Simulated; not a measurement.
# Zr2Ge2K2S8, r2SCAN: a self-consistent calculation at fixed positions

Program: an electronic-structure code (development build), plane waves with its own PAW datasets. The cell is a known structure type with other elements put in, at an estimated volume. It was generated, and needn't be a real material.

## Input

Lengths are in Å, energies in eV and positions fractional. Keys for the starting density, mixing and convergence are left out.

```yaml
crystal:
  lattice:
    - [6.254768, 0.0, 0.0]
    - [0.0, 6.462028, 0.0]
    - [-2.599271, 0.0, 7.966597]
  atoms:
    - { symbol: Zr, position: [0.23042, 0.48217, 0.55148] }
    - { symbol: Zr, position: [0.76958, 0.98217, 0.44852] }
    - { symbol: Ge, position: [0.77893, 0.51702, 0.67611] }
    - { symbol: Ge, position: [0.22107, 0.01702, 0.32389] }
    - { symbol: K, position: [0.26569, 0.5009, 0.06317] }
    - { symbol: K, position: [0.73431, 0.0009, 0.93683] }
    - { symbol: S, position: [0.5771, 0.5186, 0.83662] }
    - { symbol: S, position: [0.4229, 0.0186, 0.16338] }
    - { symbol: S, position: [0.0282, 0.75584, 0.7201] }
    - { symbol: S, position: [0.9718, 0.25584, 0.2799] }
    - { symbol: S, position: [0.9861, 0.24658, 0.70269] }
    - { symbol: S, position: [0.0139, 0.74658, 0.29731] }
    - { symbol: S, position: [0.56673, 0.5804, 0.42636] }
    - { symbol: S, position: [0.43327, 0.0804, 0.57364] }
kpoints:
  mp_grid: { grid: [3, 3, 3], shift: [0.5, 0.0, 0.5] }
magnetization:
  spin_polarized: false
scf:
  occupations: { method: fermi_dirac }
  lower_state_search: "off"
hamiltonian:
  pseudopotentials: { kind: paw }
  xc: r2scan
basis:
  ecutwfc: 500
```

## Result

- Free energy: -27342.7194 eV per cell, -1953.0514 eV per atom (its zero depends on the PAW datasets)
- Energy extrapolated to zero smearing: -27342.6017 eV per cell
- Valence electrons: 118
- k-points at the start of the run: 10
- Spin: not polarised

Electrons near each atom are the smooth valence density's integral over a sphere (radii in Å: Zr 1.40, Ge 1.40, K 1.40, S 1.32). The spheres may overlap, only waves up to 11 Å⁻¹ are summed, and the values aren't ionic charges.

| Atom | Electrons |
|---|---|
| Zr 1 | 9.82 |
| Zr 2 | 9.82 |
| Ge 3 | 13.85 |
| Ge 4 | 13.85 |
| K 5 | 7.84 |
| K 6 | 7.84 |
| S 7 | 5.49 |
| S 8 | 5.49 |
| S 9 | 5.49 |
| S 10 | 5.49 |
| S 11 | 5.51 |
| S 12 | 5.51 |
| S 13 | 5.50 |
| S 14 | 5.50 |

Long-wave Fourier components of the smooth valence density, as its integral over the cell times exp(-iG·r), in electrons:

| h k l | d, Å | Re | Im |
|---|---|---|---|
| 0 0 1 | 7.967 | -26.0 | 0.00 |
| 1 0 0 | 5.946 | 7.08 | 0.00 |
| 1 0 -1 | 5.685 | 15.8 | 0.00 |
| 0 1 1 | 5.019 | -0.81 | -25.0 |
| 0 1 -1 | 5.019 | 0.81 | 25.0 |
| 1 1 0 | 4.376 | -4.03 | 0.04 |
| 1 -1 0 | 4.376 | 4.03 | 0.04 |
| 1 1 -1 | 4.268 | 4.84 | 8.30 |
| 1 -1 -1 | 4.268 | -4.84 | 8.30 |
| 1 0 1 | 4.184 | -26.3 | 0.00 |
| 0 0 2 | 3.983 | -4.72 | 0.00 |
| 1 0 -2 | 3.919 | -9.62 | 0.00 |
| 1 1 1 | 3.512 | 2.03 | 5.94 |
| 1 -1 1 | 3.512 | -2.03 | 5.94 |

This state isn't known to be the ground state.
